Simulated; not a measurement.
# Ni2Yb2In4, BLYP: a self-consistent calculation at fixed positions

Program: an electronic-structure code (development build), plane waves with its own PAW datasets. The cell is strained, with displaced atoms. It was generated, and needn't be a real material.

## Input

Lengths are in Å, energies in eV and positions fractional. Keys for the starting density, mixing and convergence are left out.

```yaml
crystal:
  lattice:
    - [4.295973, 0.025643, -0.164123]
    - [2.117233, -5.134571, 0.070036]
    - [0.288902, 0.223243, -7.790548]
  atoms:
    - { symbol: Ni, position: [0.835805, 0.382812, 0.764364] }
    - { symbol: Ni, position: [0.238458, 0.600109, 0.220231] }
    - { symbol: Yb, position: [0.073941, 0.887776, 0.734392] }
    - { symbol: Yb, position: [0.920949, 0.106686, 0.225825] }
    - { symbol: In, position: [0.355554, 0.314211, 0.962534] }
    - { symbol: In, position: [0.680713, 0.731999, 0.449699] }
    - { symbol: In, position: [0.598205, 0.714064, 0.031156] }
    - { symbol: In, position: [0.363895, 0.279389, 0.561304] }
kpoints:
  mp_grid: { grid: [5, 4, 3], shift: [0.0, 0.0, 0.0] }
magnetization:
  spin_polarized: false
scf:
  occupations: { method: fermi_dirac, width: 0.0642 }
  lower_state_search: "off"
hamiltonian:
  pseudopotentials: { kind: paw }
  xc: blyp
basis:
  ecutwfc: 420
```

## Result

- Free energy: -61789.5661 eV per cell, -7723.6958 eV per atom (its zero depends on the PAW datasets)
- Energy extrapolated to zero smearing: -61789.5147 eV per cell
- Valence electrons: 136
- k-points at the start of the run: 31
- Spin: not polarised

Electrons near each atom are the smooth valence density's integral over a sphere (radii in Å: Ni 1.38, Yb 1.40, In 1.40). The spheres may overlap, only waves up to 11 Å⁻¹ are summed, and the values aren't ionic charges.

| Atom | Electrons |
|---|---|
| Ni 1 | 17.71 |
| Ni 2 | 17.79 |
| Yb 3 | 22.14 |
| Yb 4 | 22.12 |
| In 5 | 11.72 |
| In 6 | 11.56 |
| In 7 | 11.74 |
| In 8 | 11.60 |

Long-wave Fourier components of the smooth valence density, as its integral over the cell times exp(-iG·r), in electrons:

| h k l | d, Å | Re | Im |
|---|---|---|---|
| 0 0 1 | 7.764 | 6.84 | 1.61 |
| 0 1 0 | 5.141 | -3.06 | -0.10 |
| 0 1 -1 | 4.405 | -11.4 | -1.83 |
| 0 1 1 | 4.177 | -0.09 | -2.24 |
| 1 0 0 | 3.969 | 19.1 | -2.13 |
| 1 1 0 | 3.945 | 26.2 | 1.21 |
| 0 0 2 | 3.882 | -34.6 | -12.4 |
| 1 0 1 | 3.673 | -4.72 | 3.37 |
| 1 1 1 | 3.585 | 19.5 | -7.36 |
| 1 1 -1 | 3.452 | -4.81 | 2.62 |
| 1 0 -1 | 3.410 | 1.59 | -8.51 |
| 0 1 -2 | 3.187 | -10.7 | 6.74 |
| 0 1 2 | 3.016 | -10.3 | -2.15 |
| 1 0 2 | 2.911 | -60.8 | -3.35 |

This state isn't known to be the ground state.
